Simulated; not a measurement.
# Os2Ti2O6, r2SCAN +U: a self-consistent calculation at fixed positions

Program: an electronic-structure code (development build), plane waves with its own PAW datasets. The cell is a known structure type with other elements put in, at an estimated volume. It was generated, and needn't be a real material.

## Input

Lengths are in Å, energies in eV and positions fractional. Keys for the starting density, mixing and convergence are left out.

```yaml
crystal:
  lattice:
    - [-7.05267977, 0.0, 0.0]
    - [0.0, -2.51108296, 2.51882712]
    - [0.0, 2.51108296, 2.51882712]
  atoms:
    - { symbol: Os, position: [0.0, 0.0, 0.0], spin: 2.0 }
    - { symbol: Os, position: [0.5, 0.0, 0.0], spin: 2.0 }
    - { symbol: Ti, position: [0.25, 0.5079, 0.5079], spin: 1.0 }
    - { symbol: Ti, position: [0.75, 0.5079, 0.5079], spin: 1.0 }
    - { symbol: O, position: [0.0, 0.4921, 0.4921] }
    - { symbol: O, position: [0.5, 0.4921, 0.4921] }
    - { symbol: O, position: [0.25, 0.99371, 0.50251] }
    - { symbol: O, position: [0.75, 0.99371, 0.50251] }
    - { symbol: O, position: [0.25, 0.50251, 0.99371] }
    - { symbol: O, position: [0.75, 0.50251, 0.99371] }
kpoints:
  mp_grid: { grid: [3, 5, 5], shift: [0.5, 0.0, 0.0] }
magnetization:
  spin_polarized: true
scf:
  occupations: { method: cold, width: 0.0187 }
hamiltonian:
  pseudopotentials: { kind: paw }
  xc: r2scan
  hubbard:
    projectors: all-electron-ortho-atomic
    sites:
      - { species: Os, l: d, u: 4.37, j: 0.49 }
      - { species: Ti, l: d, u: 4.07, j: 0.65 }
basis:
  ecutwfc: 500
```

## Result

- Free energy: -31196.7973 eV per cell, -3119.6797 eV per atom (its zero depends on the PAW datasets)
- Energy extrapolated to zero smearing: -31196.7973 eV per cell
- Valence electrons: 92
- k-points at the start of the run: 38 (the crystal's symmetry wasn't imposed)
- Spin: collinear
- Total spin moment of the cell: about 0.0 μB

Electrons near each atom are the smooth valence density's integral over a sphere (radii in Å: Os 1.40, Ti 1.40, O 0.95). The spheres may overlap, only waves up to 11 Å⁻¹ are summed, and the values aren't ionic charges. The spin moments are the program's own, from other spheres that don't overlap.

| Atom | Electrons | Spin moment, μB |
|---|---|---|
| Os 1 | 14.30 | 2.88 |
| Os 2 | 14.30 | -2.88 |
| Ti 3 | 14.48 | 0.00 |
| Ti 4 | 14.48 | 0.00 |
| O 5 | 6.02 | 0.09 |
| O 6 | 6.02 | -0.09 |
| O 7 | 6.00 | 0.00 |
| O 8 | 6.00 | 0.00 |
| O 9 | 6.00 | 0.00 |
| O 10 | 6.00 | 0.00 |

Long-wave Fourier components of the smooth valence density, as its integral over the cell times exp(-iG·r), in electrons:

| h k l | d, Å | Re | Im |
|---|---|---|---|
| 0 0 1 | 3.557 | -5.06 | 0.88 |
| 0 1 0 | 3.557 | -5.06 | 0.88 |
| 2 0 0 | 3.526 | -5.26 | 0.00 |
| 1 1 0 | 3.176 | 0.13 | 0.00 |
| 1 -1 0 | 3.176 | 0.13 | 0.00 |
| 1 0 1 | 3.176 | -0.13 | 0.00 |
| 1 0 -1 | 3.176 | -0.13 | 0.00 |
| 0 1 1 | 2.519 | 19.4 | -0.84 |
| 0 1 -1 | 2.511 | 19.5 | 0.00 |
| 2 1 0 | 2.504 | 19.1 | -1.46 |
| 2 -1 0 | 2.504 | 19.1 | 1.46 |
| 2 0 1 | 2.504 | 19.1 | -1.46 |
| 2 0 -1 | 2.504 | 19.1 | 1.46 |
| 2 1 1 | 2.050 | 20.4 | 1.95 |

This state isn't known to be the ground state.
